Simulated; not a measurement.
# SnMn3N, r2SCAN0: a self-consistent calculation at fixed positions

Program: an electronic-structure code (development build), plane waves with its own PAW datasets. The cell is strained, with displaced atoms. It was generated, and needn't be a real material.

## Input

Lengths are in Å, energies in eV and positions fractional. Keys for the starting density, mixing and convergence are left out.

```yaml
crystal:
  lattice:
    - [3.872802, -0.063659, 0.097304]
    - [-0.063659, 3.974124, 0.026407]
    - [0.097304, 0.026407, 3.947664]
  atoms:
    - { symbol: Sn, position: [0.967648, 0.034731, 0.029698] }
    - { symbol: Mn, position: [0.956578, 0.515102, 0.464267], spin: 4.5 }
    - { symbol: Mn, position: [0.480742, 0.019199, 0.496303], spin: 4.5 }
    - { symbol: Mn, position: [0.469809, 0.488719, 0.00689], spin: 4.5 }
    - { symbol: "N", position: [0.470326, 0.50346, 0.507766] }
kpoints:
  mp_grid: { grid: [3, 3, 3], shift: [0, 0, 0] }
magnetization:
  spin_polarized: true
scf:
  occupations: { method: fermi_dirac }
hamiltonian:
  pseudopotentials: { kind: paw }
  xc: r2scan0
basis:
  ecutwfc: 500
```

## Result

The hybrid ran on the mesh above. Its free energy and density were then corrected to a 5×5×5 mesh, by adding the change that an r2SCAN run showed between the two meshes.

- Free energy: -18130.5254 eV per cell, -3626.1051 eV per atom (its zero depends on the PAW datasets)
- Valence electrons: 64
- k-points at the start of the run: 14
- Spin: collinear
- Total spin moment of the cell: about 3.7 μB

Electrons near each atom are the smooth valence density's integral over a sphere (radii in Å: Sn 1.40, Mn 1.40, N 1.02). The spheres may overlap, only waves up to 11 Å⁻¹ are summed, and the values aren't ionic charges. The spin moments are the program's own, from other spheres that don't overlap.

| Atom | Electrons | Spin moment, μB |
|---|---|---|
| Sn 1 | 12.78 | -0.06 |
| Mn 2 | 15.07 | 3.21 |
| Mn 3 | 14.95 | -3.34 |
| Mn 4 | 14.96 | 3.38 |
| N 5 | 5.28 | -0.03 |

Long-wave Fourier components of the smooth valence density, as its integral over the cell times exp(-iG·r), in electrons:

| h k l | d, Å | Re | Im |
|---|---|---|---|
| 0 1 0 | 3.972 | -6.11 | -3.28 |
| 0 0 1 | 3.944 | -5.79 | -5.15 |
| 1 0 0 | 3.868 | -6.18 | 0.80 |
| 1 0 1 | 2.833 | 2.23 | -4.27 |
| 0 1 1 | 2.819 | 0.34 | -1.25 |
| 1 -1 0 | 2.818 | 1.15 | -0.97 |
| 0 1 -1 | 2.779 | 0.61 | -3.00 |
| 1 1 0 | 2.727 | 0.68 | 1.22 |
| 1 0 -1 | 2.695 | 0.42 | 1.80 |
| 1 -1 1 | 2.322 | 27.6 | 8.79 |
| 1 1 1 | 2.292 | 28.2 | 3.90 |
| 1 -1 -1 | 2.265 | 27.5 | 7.20 |
| 1 1 -1 | 2.197 | 27.6 | 2.36 |
| 0 2 0 | 1.986 | 28.9 | -4.42 |

This state isn't known to be the ground state.
